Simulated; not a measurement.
# Ca3V2O8, r2SCAN: a self-consistent calculation at fixed positions

Program: an electronic-structure code (development build), plane waves with its own PAW datasets. The cell is strained, with displaced atoms. It was generated, and needn't be a real material.

## Input

Lengths are in Å, energies in eV and positions fractional. Keys for the starting density, mixing and convergence are left out.

```yaml
crystal:
  lattice:
    - [4.77057345, 2.7101878, -0.03755996]
    - [4.87698251, -2.89961917, -0.03325322]
    - [3.24290875, -0.05777189, -6.25344662]
  atoms:
    - { symbol: Ca, position: [0.00797157, 0.98693103, 0.99861254] }
    - { symbol: Ca, position: [0.79347181, 0.80459653, 0.60124333] }
    - { symbol: Ca, position: [0.19761046, 0.20272778, 0.39985597] }
    - { symbol: V, position: [0.58586347, 0.59539384, 0.22222436] }
    - { symbol: V, position: [0.40573964, 0.4073286, 0.78374771] }
    - { symbol: O, position: [0.73494783, 0.73532455, 0.28766101] }
    - { symbol: O, position: [0.2664997, 0.27267275, 0.70344968] }
    - { symbol: O, position: [0.67525935, 0.67393974, 0.95988764] }
    - { symbol: O, position: [0.32293417, 0.32409941, 0.0430772] }
    - { symbol: O, position: [0.78677543, 0.2508649, 0.69560413] }
    - { symbol: O, position: [0.7511982, 0.22186225, 0.30479793] }
    - { symbol: O, position: [0.21816555, 0.74871832, 0.30917224] }
    - { symbol: O, position: [0.25333084, 0.7857897, 0.68993742] }
kpoints:
  mp_grid: { grid: [4, 4, 3], shift: [0.5, 0.5, 0.5] }
magnetization:
  spin_polarized: false
scf:
  occupations: { method: gaussian, width: 0.0157 }
  lower_state_search: "off"
hamiltonian:
  pseudopotentials: { kind: paw }
  xc: r2scan
basis:
  ecutwfc: 500
```

## Result

- Free energy: -15866.4040 eV per cell, -1220.4926 eV per atom (its zero depends on the PAW datasets)
- Energy extrapolated to zero smearing: -15866.4040 eV per cell
- Valence electrons: 104
- k-points at the start of the run: 24
- Spin: not polarised

Electrons near each atom are the smooth valence density's integral over a sphere (radii in Å: Ca 1.40, V 1.40, O 0.95). The spheres may overlap, only waves up to 11 Å⁻¹ are summed, and the values aren't ionic charges.

| Atom | Electrons |
|---|---|
| Ca 1 | 8.40 |
| Ca 2 | 8.43 |
| Ca 3 | 8.46 |
| V 4 | 15.16 |
| V 5 | 14.96 |
| O 6 | 5.80 |
| O 7 | 5.79 |
| O 8 | 5.81 |
| O 9 | 5.83 |
| O 10 | 5.73 |
| O 11 | 5.72 |
| O 12 | 5.78 |
| O 13 | 5.71 |

Long-wave Fourier components of the smooth valence density, as its integral over the cell times exp(-iG·r), in electrons:

| h k l | d, Å | Re | Im |
|---|---|---|---|
| 0 0 1 | 6.229 | -0.75 | -0.16 |
| 0 1 0 | 4.762 | -9.16 | 0.60 |
| 1 1 1 | 4.681 | -11.5 | 0.40 |
| 1 0 0 | 4.611 | -9.20 | -0.72 |
| 0 1 1 | 4.368 | 6.10 | 0.76 |
| 1 1 0 | 4.264 | 7.75 | -0.03 |
| 1 0 1 | 4.260 | 5.83 | 0.11 |
| 0 1 -1 | 3.384 | -14.5 | 0.23 |
| 1 1 2 | 3.375 | -11.6 | 1.21 |
| 1 0 -1 | 3.324 | -13.8 | -0.23 |
| 0 0 2 | 3.115 | -20.3 | 0.05 |
| 0 1 2 | 2.985 | 20.0 | -0.32 |
| 1 0 2 | 2.952 | 19.6 | -0.53 |
| 1 1 -1 | 2.937 | 19.6 | 0.65 |

This state isn't known to be the ground state.
